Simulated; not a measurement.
# ThB6, a composed functional: a self-consistent calculation at fixed positions

Program: an electronic-structure code (development build), plane waves with its own PAW datasets. The cell is a known structure type with other elements put in, then strained and with its atoms displaced. It was generated, and needn't be a real material.

## Input

Lengths are in Å, energies in eV and positions fractional. Keys for the starting density, mixing and convergence are left out.

```yaml
crystal:
  lattice:
    - [4.140662, 0.003956, -0.002164]
    - [0.003956, 4.151933, -0.006738]
    - [-0.002164, -0.006738, 4.152909]
  atoms:
    - { symbol: Th, position: [0.984684, 0.018444, 0.012401] }
    - { symbol: B, position: [0.189508, 0.4675, 0.464479] }
    - { symbol: B, position: [0.519672, 0.171294, 0.495148] }
    - { symbol: B, position: [0.769942, 0.476724, 0.478561] }
    - { symbol: B, position: [0.486472, 0.791646, 0.500729] }
    - { symbol: B, position: [0.503142, 0.474791, 0.184476] }
    - { symbol: B, position: [0.479079, 0.504091, 0.775034] }
kpoints:
  mp_grid: { grid: [3, 3, 3], shift: [0, 0, 0] }
magnetization:
  spin_polarized: false
scf:
  occupations: { method: gaussian, width: 0.0369 }
hamiltonian:
  pseudopotentials: { kind: paw }
  xc: { exchange: pbe, correlation: pbe, exx: { coeff: 0.121 } }
basis:
  ecutwfc: 420
```

## Result

The hybrid ran on the mesh above. Its free energy and density were then corrected to a 4×4×4 mesh, by adding the change that a PBE run showed between the two meshes.

- Free energy: -14171.4909 eV per cell, -2024.4987 eV per atom (its zero depends on the PAW datasets)
- Valence electrons: 30
- k-points at the start of the run: 14
- Spin: not polarised

Electrons near each atom are the smooth valence density's integral over a sphere (radii in Å: Th 1.40, B 1.15). The spheres may overlap, only waves up to 11 Å⁻¹ are summed, and the values aren't ionic charges.

| Atom | Electrons |
|---|---|
| Th 1 | 8.50 |
| B 2 | 3.45 |
| B 3 | 3.68 |
| B 4 | 3.78 |
| B 5 | 3.65 |
| B 6 | 3.59 |
| B 7 | 3.63 |

Long-wave Fourier components of the smooth valence density, as its integral over the cell times exp(-iG·r), in electrons:

| h k l | d, Å | Re | Im |
|---|---|---|---|
| 0 0 1 | 4.153 | -0.64 | -1.15 |
| 0 1 0 | 4.152 | -0.27 | -1.58 |
| 1 0 0 | 4.141 | -0.81 | 0.61 |
| 0 1 -1 | 2.941 | 4.89 | -0.23 |
| 1 1 0 | 2.935 | 4.84 | -0.10 |
| 1 0 -1 | 2.934 | 4.70 | 0.65 |
| 0 1 1 | 2.931 | 3.96 | -0.12 |
| 1 0 1 | 2.931 | 4.99 | -0.39 |
| 1 -1 0 | 2.929 | 4.26 | 0.96 |
| 1 1 -1 | 2.400 | 3.59 | 0.25 |
| 1 -1 1 | 2.395 | 3.71 | 0.31 |
| 1 1 1 | 2.393 | 3.77 | 0.31 |
| 1 -1 -1 | 2.392 | 4.16 | 0.30 |
| 0 0 2 | 2.076 | 2.64 | -0.01 |

This state isn't known to be the ground state.
